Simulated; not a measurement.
# ThTi2O6, HSE06: a self-consistent calculation at fixed positions

Program: an electronic-structure code (development build), plane waves with its own PAW datasets. The cell is strained, with displaced atoms. It was generated, and needn't be a real material.

## Input

Lengths are in Å, energies in eV and positions fractional. Keys for the starting density, mixing and convergence are left out.

```yaml
crystal:
  lattice:
    - [0.052988, 3.71663, 0.052096]
    - [4.870461, -1.790298, -0.237939]
    - [-1.221875, 1.753329, -5.93093]
  atoms:
    - { symbol: Th, position: [0.012796, 0.016783, 0.984713] }
    - { symbol: Ti, position: [0.823481, 0.280344, 0.577573] }
    - { symbol: Ti, position: [0.148011, 0.745546, 0.399989] }
    - { symbol: O, position: [0.95533, 0.646663, 0.703058] }
    - { symbol: O, position: [0.042343, 0.372806, 0.295726] }
    - { symbol: O, position: [0.650723, 0.169664, 0.888771] }
    - { symbol: O, position: [0.347745, 0.787, 0.104057] }
    - { symbol: O, position: [0.237326, 0.145876, 0.592694] }
    - { symbol: O, position: [0.720224, 0.810988, 0.387172] }
kpoints:
  mp_grid: { grid: [3, 2, 2], shift: [0, 0, 0] }
magnetization:
  spin_polarized: false
scf:
  occupations: { method: fermi_dirac }
hamiltonian:
  pseudopotentials: { kind: paw }
  xc: hse06
basis:
  ecutwfc: 420
```

## Result

The hybrid ran on the mesh above. Its free energy and density were then corrected to a 5×4×3 mesh, by adding the change that a PBE run showed between the two meshes.

- Free energy: -21651.4906 eV per cell, -2405.7212 eV per atom (its zero depends on the PAW datasets)
- Valence electrons: 72
- k-points at the start of the run: 8
- Spin: not polarised

Electrons near each atom are the smooth valence density's integral over a sphere (radii in Å: Th 1.40, Ti 1.40, O 0.95). The spheres may overlap, only waves up to 11 Å⁻¹ are summed, and the values aren't ionic charges.

| Atom | Electrons |
|---|---|
| Th 1 | 8.87 |
| Ti 2 | 11.95 |
| Ti 3 | 12.57 |
| O 4 | 5.83 |
| O 5 | 5.87 |
| O 6 | 5.93 |
| O 7 | 5.82 |
| O 8 | 5.81 |
| O 9 | 5.84 |

Long-wave Fourier components of the smooth valence density, as its integral over the cell times exp(-iG·r), in electrons:

| h k l | d, Å | Re | Im |
|---|---|---|---|
| 0 0 1 | 6.003 | -11.8 | -0.80 |
| 0 1 0 | 4.835 | 7.47 | 1.20 |
| 0 1 -1 | 4.105 | -4.53 | -1.83 |
| 0 1 1 | 3.499 | 19.4 | 1.73 |
| 1 0 0 | 3.435 | 16.3 | 0.31 |
| 1 -1 1 | 3.335 | 13.0 | 3.66 |
| 1 -1 0 | 3.283 | -14.2 | -1.30 |
| 1 0 1 | 3.279 | -17.2 | -1.19 |
| 0 0 2 | 3.002 | 6.89 | 2.02 |
| 0 1 -2 | 2.758 | 16.3 | -4.08 |
| 1 0 -1 | 2.753 | -1.22 | -0.87 |
| 1 -1 2 | 2.649 | -0.60 | 0.14 |
| 1 -1 -1 | 2.572 | -6.36 | 2.33 |
| 1 0 2 | 2.526 | -5.58 | 0.67 |

This state isn't known to be the ground state.
